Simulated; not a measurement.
# NiV2Se4, r2SCANh: a self-consistent calculation at fixed positions

Program: an electronic-structure code (development build), plane waves with its own PAW datasets. The cell is strained, with displaced atoms. It was generated, and needn't be a real material.

## Input

Lengths are in Å, energies in eV and positions fractional. Keys for the starting density, mixing and convergence are left out.

```yaml
crystal:
  lattice:
    - [0.003239, 3.346344, -0.003522]
    - [6.314356, -1.667075, 0.001584]
    - [2.703723, 0.008228, -5.35104]
  atoms:
    - { symbol: Ni, position: [0.002503, 0.002916, 0.012793] }
    - { symbol: V, position: [0.743517, 0.489582, 0.300137] }
    - { symbol: V, position: [0.255505, 0.527156, 0.69687] }
    - { symbol: Se, position: [0.640956, 0.281113, 0.017355] }
    - { symbol: Se, position: [0.367884, 0.727269, 0.974273] }
    - { symbol: Se, position: [0.10531, 0.227139, 0.549631] }
    - { symbol: Se, position: [0.895298, 0.776184, 0.447606] }
kpoints:
  mp_grid: { grid: [4, 2, 2], shift: [0, 0, 0] }
magnetization:
  spin_polarized: false
scf:
  occupations: { method: fermi_dirac }
hamiltonian:
  pseudopotentials: { kind: paw }
  xc: r2scanh
basis:
  ecutwfc: 500
```

## Result

The hybrid ran on the mesh above. Its free energy and density were then corrected to a 6×3×4 mesh, by adding the change that an r2SCAN run showed between the two meshes.

- Free energy: -33591.9238 eV per cell, -4798.8463 eV per atom (its zero depends on the PAW datasets)
- Valence electrons: 108
- k-points at the start of the run: 12
- Spin: not polarised

Electrons near each atom are the smooth valence density's integral over a sphere (radii in Å: Ni 1.38, V 1.40, Se 1.40). The spheres may overlap, only waves up to 11 Å⁻¹ are summed, and the values aren't ionic charges.

| Atom | Electrons |
|---|---|
| Ni 1 | 17.88 |
| V 2 | 12.61 |
| V 3 | 12.65 |
| Se 4 | 15.30 |
| Se 5 | 15.30 |
| Se 6 | 15.37 |
| Se 7 | 15.49 |

Long-wave Fourier components of the smooth valence density, as its integral over the cell times exp(-iG·r), in electrons:

| h k l | d, Å | Re | Im |
|---|---|---|---|
| 0 1 0 | 5.637 | -6.22 | 0.94 |
| 0 0 1 | 5.351 | 10.3 | -0.88 |
| 0 1 1 | 5.235 | 16.9 | -1.80 |
| 0 1 -1 | 3.223 | 10.4 | 0.65 |
| 1 0 0 | 3.209 | 16.5 | 0.15 |
| 1 -1 0 | 3.207 | 14.7 | 0.12 |
| 0 2 1 | 3.147 | 14.8 | -1.22 |
| 0 1 2 | 2.997 | 8.26 | -3.24 |
| 1 0 1 | 2.925 | 5.49 | -1.16 |
| 1 -1 -1 | 2.918 | 7.88 | 2.17 |
| 0 2 0 | 2.819 | -11.0 | -0.66 |
| 0 0 2 | 2.675 | 36.1 | -1.01 |
| 0 2 2 | 2.617 | -36.0 | -1.27 |
| 1 -1 1 | 2.610 | -33.4 | -2.56 |

This state isn't known to be the ground state.
